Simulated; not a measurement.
# Cu, PBE: a self-consistent calculation at fixed positions

Program: an electronic-structure code (development build), plane waves with its own PAW datasets. The system is an isolated atom, molecule or cluster in a periodic box.

## Input

Lengths are in Å, energies in eV and positions fractional. Keys for the starting density, mixing and convergence are left out.

```yaml
crystal:
  lattice:
    - [6.206801, 0.0, 0.0]
    - [0.0, 5.385565, 0.0]
    - [0.0, 0.0, 6.872752]
  atoms:
    - { symbol: Cu, position: [0.829109, 0.881611, 0.91309] }
kpoints:
  mp_grid: { grid: [1, 1, 1], shift: [0.0, 0.0, 0.0] }
magnetization:
  spin_polarized: false
scf:
  occupations: { method: fermi_dirac }
  lower_state_search: "off"
hamiltonian:
  pseudopotentials: { kind: paw }
  xc: pbe
basis:
  ecutwfc: 420
```

## Result

- Free energy: -6621.8564 eV per cell, -6621.8564 eV per atom (its zero depends on the PAW datasets)
- Energy extrapolated to zero smearing: -6621.7664 eV per cell
- Valence electrons: 19
- k-points at the start of the run: 1
- Spin: not polarised

Electrons near each atom are the smooth valence density's integral over a sphere (radii in Å: Cu 1.40). The spheres may overlap, only waves up to 11 Å⁻¹ are summed, and the values aren't ionic charges.

| Atom | Electrons |
|---|---|
| Cu 1 | 17.85 |

Long-wave Fourier components of the smooth valence density, as its integral over the cell times exp(-iG·r), in electrons:

| h k l | d, Å | Re | Im |
|---|---|---|---|
| 0 0 1 | 6.873 | 15.3 | 9.27 |
| 1 0 0 | 6.207 | 8.40 | 15.5 |
| 0 1 0 | 5.386 | 12.7 | 11.6 |
| 1 0 1 | 4.606 | -0.82 | 16.7 |
| 1 0 -1 | 4.606 | 14.4 | 8.42 |
| 0 1 1 | 4.239 | 4.53 | 15.7 |
| 0 1 -1 | 4.239 | 16.0 | 3.21 |
| 1 1 0 | 4.068 | -3.95 | 15.7 |
| 1 -1 0 | 4.068 | 15.3 | 5.24 |
| 1 1 1 | 3.501 | -11.0 | 10.9 |
| 1 1 -1 | 3.501 | 4.56 | 14.8 |
| 1 -1 1 | 3.501 | 9.91 | 11.9 |
| 1 -1 -1 | 3.501 | 15.1 | -3.32 |
| 0 0 2 | 3.436 | 7.10 | 13.7 |

This state isn't known to be the ground state.
